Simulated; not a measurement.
# Yb2Tl2, PBE: a self-consistent calculation at fixed positions

Program: an electronic-structure code (development build), plane waves with its own PAW datasets. The cell matches entry 1527557 of the Crystallography Open Database, at 1.019 times its volume per atom.

## Input

Lengths are in Å, energies in eV and positions fractional. Keys for the starting density, mixing and convergence are left out.

```yaml
crystal:
  lattice:
    - [7.7006257, 0.0, 0.0]
    - [0.0, 3.85031285, 0.0]
    - [0.0, 0.0, 3.85031285]
  atoms:
    - { symbol: Yb, position: [0.25, 0.5, 0.5] }
    - { symbol: Yb, position: [0.75, 0.5, 0.5] }
    - { symbol: Tl, position: [0.0, 0.0, 0.0] }
    - { symbol: Tl, position: [0.5, 0.0, 0.0] }
kpoints:
  mp_grid: { grid: [3, 5, 5], shift: [0.0, 0.5, 0.5] }
magnetization:
  spin_polarized: false
scf:
  occupations: { method: fermi_dirac }
hamiltonian:
  pseudopotentials: { kind: paw }
  xc: pbe
basis:
  ecutwfc: 420
```

## Result

- Free energy: -50480.1156 eV per cell, -12620.0289 eV per atom (its zero depends on the PAW datasets)
- Energy extrapolated to zero smearing: -50480.0261 eV per cell
- Valence electrons: 74
- k-points at the start of the run: 12
- Spin: not polarised

Electrons near each atom are the smooth valence density's integral over a sphere (radii in Å: Yb 1.40, Tl 1.40). The spheres may overlap, only waves up to 11 Å⁻¹ are summed, and the values aren't ionic charges.

| Atom | Electrons |
|---|---|
| Yb 1 | 21.98 |
| Yb 2 | 21.98 |
| Tl 3 | 11.36 |
| Tl 4 | 11.36 |

Long-wave Fourier components of the smooth valence density, as its integral over the cell times exp(-iG·r), in electrons:

| h k l | d, Å | Re | Im |
|---|---|---|---|
| 0 0 1 | 3.850 | -19.8 | 0.00 |
| 0 1 0 | 3.850 | -19.8 | 0.00 |
| 2 0 0 | 3.850 | -19.8 | 0.00 |
| 0 1 1 | 2.723 | 43.2 | 0.00 |
| 0 1 -1 | 2.723 | 43.2 | 0.00 |
| 2 0 1 | 2.723 | 43.2 | 0.00 |
| 2 0 -1 | 2.723 | 43.2 | 0.00 |
| 2 1 0 | 2.723 | 43.2 | 0.00 |
| 2 -1 0 | 2.723 | 43.2 | 0.00 |
| 2 1 1 | 2.223 | -17.6 | 0.00 |
| 2 1 -1 | 2.223 | -17.6 | 0.00 |
| 2 -1 1 | 2.223 | -17.6 | 0.00 |
| 2 -1 -1 | 2.223 | -17.6 | 0.00 |
| 0 0 2 | 1.925 | 29.9 | 0.00 |

This state isn't known to be the ground state.
